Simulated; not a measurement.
# TbN, PBE: a self-consistent calculation at fixed positions

Program: an electronic-structure code (development build), plane waves with its own PAW datasets. The cell matches entry 9008735 of the Crystallography Open Database, at 0.996 times its volume per atom.

## Input

Lengths are in Å, energies in eV and positions fractional. Keys for the starting density, mixing and convergence are left out.

```yaml
crystal:
  lattice:
    - [0.0, 2.463429, 2.463429]
    - [2.463429, 0.0, 2.463429]
    - [2.463429, 2.463429, 0.0]
  atoms:
    - { symbol: Tb, position: [0.0, 0.0, 0.0] }
    - { symbol: "N", position: [0.5, 0.5, 0.5] }
kpoints:
  mp_grid: { grid: [6, 6, 6], shift: [0.0, 0.0, 0.0] }
magnetization:
  spin_polarized: false
scf:
  occupations: { method: fermi_dirac }
  lower_state_search: "off"
hamiltonian:
  pseudopotentials: { kind: paw }
  xc: pbe
basis:
  ecutwfc: 420
```

## Result

- Free energy: -10325.4830 eV per cell, -5162.7415 eV per atom (its zero depends on the PAW datasets)
- Energy extrapolated to zero smearing: -10325.1280 eV per cell
- Valence electrons: 24
- k-points at the start of the run: 16
- Spin: not polarised

Electrons near each atom are the smooth valence density's integral over a sphere (radii in Å: Tb 1.40, N 1.02). The spheres may overlap, only waves up to 11 Å⁻¹ are summed, and the values aren't ionic charges.

| Atom | Electrons |
|---|---|
| Tb 1 | 16.96 |
| N 2 | 4.77 |

Long-wave Fourier components of the smooth valence density, as its integral over the cell times exp(-iG·r), in electrons:

| h k l | d, Å | Re | Im |
|---|---|---|---|
| 0 1 0 | 2.845 | 7.82 | 0.00 |
| 1 0 0 | 2.845 | 7.82 | 0.00 |
| 1 1 1 | 2.845 | 7.82 | 0.00 |
| 0 0 1 | 2.845 | 7.82 | 0.00 |
| 0 1 1 | 2.463 | 12.6 | 0.00 |
| 1 0 1 | 2.463 | 12.6 | 0.00 |
| 1 1 0 | 2.463 | 12.6 | 0.00 |
| 1 2 1 | 1.742 | 7.67 | 0.00 |
| 1 -1 0 | 1.742 | 7.67 | 0.00 |
| 2 1 1 | 1.742 | 7.67 | 0.00 |
| 0 1 -1 | 1.742 | 7.67 | 0.00 |
| 1 0 -1 | 1.742 | 7.67 | 0.00 |
| 1 1 2 | 1.742 | 7.67 | 0.00 |
| 0 2 1 | 1.486 | 3.61 | 0.00 |

This state isn't known to be the ground state.
